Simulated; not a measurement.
# N8, HSE06: a self-consistent calculation at fixed positions

Program: an electronic-structure code (development build), plane waves with its own PAW datasets. The cell is strained, with displaced atoms. It was generated, and needn't be a real material.

## Input

Lengths are in Å, energies in eV and positions fractional. Keys for the starting density, mixing and convergence are left out.

```yaml
crystal:
  lattice:
    - [5.47394834, 0.08159925, 0.0552595]
    - [0.08159925, 5.49156355, 0.02475583]
    - [0.0552595, 0.02475583, 5.5744289]
  atoms:
    - { symbol: "N", position: [0.04790027, 0.05313814, 0.05831325] }
    - { symbol: "N", position: [0.44125063, 0.9431064, 0.5509921] }
    - { symbol: "N", position: [0.56168529, 0.44704361, 0.9477526] }
    - { symbol: "N", position: [0.94843465, 0.56504834, 0.43549027] }
    - { symbol: "N", position: [0.94128809, 0.9420119, 0.95112133] }
    - { symbol: "N", position: [0.55074577, 0.05701939, 0.44917564] }
    - { symbol: "N", position: [0.44142768, 0.56347097, 0.06024051] }
    - { symbol: "N", position: [0.06727968, 0.4606775, 0.56478122] }
kpoints:
  mp_grid: { grid: [2, 2, 2], shift: [0, 0, 0] }
magnetization:
  spin_polarized: false
scf:
  occupations: { method: fermi_dirac, width: 0.0245 }
hamiltonian:
  pseudopotentials: { kind: paw }
  xc: hse06
basis:
  ecutwfc: 420
```

## Result

The hybrid ran on the mesh above. Its free energy and density were then corrected to a 4×4×3 mesh, by adding the change that a PBE run showed between the two meshes.

- Free energy: -3070.2891 eV per cell, -383.7861 eV per atom (its zero depends on the PAW datasets)
- Valence electrons: 40
- k-points at the start of the run: 8
- Spin: not polarised

Electrons near each atom are the smooth valence density's integral over a sphere (radii in Å: N 1.02). The spheres may overlap, only waves up to 11 Å⁻¹ are summed, and the values aren't ionic charges.

| Atom | Electrons |
|---|---|
| N 1 | 5.72 |
| N 2 | 5.79 |
| N 3 | 5.55 |
| N 4 | 5.45 |
| N 5 | 5.72 |
| N 6 | 5.79 |
| N 7 | 5.55 |
| N 8 | 5.45 |

Long-wave Fourier components of the smooth valence density, as its integral over the cell times exp(-iG·r), in electrons:

| h k l | d, Å | Re | Im |
|---|---|---|---|
| 0 0 1 | 5.573 | 0.13 | -0.44 |
| 0 1 0 | 5.490 | 0.01 | 1.05 |
| 1 0 0 | 5.471 | 0.03 | -0.25 |
| 1 0 1 | 3.944 | 0.63 | 0.76 |
| 1 1 0 | 3.934 | 0.17 | 0.81 |
| 0 1 1 | 3.928 | 0.09 | -0.37 |
| 0 1 -1 | 3.894 | -0.30 | -0.04 |
| 1 0 -1 | 3.866 | 0.39 | 0.93 |
| 1 -1 0 | 3.819 | -0.23 | -0.10 |
| 1 1 1 | 3.245 | 22.4 | -1.02 |
| 1 1 -1 | 3.184 | 22.4 | -0.34 |
| 1 -1 1 | 3.162 | 21.9 | 0.17 |
| 1 -1 -1 | 3.139 | 22.1 | 0.82 |
| 0 0 2 | 2.787 | 18.2 | -0.52 |

This state isn't known to be the ground state.
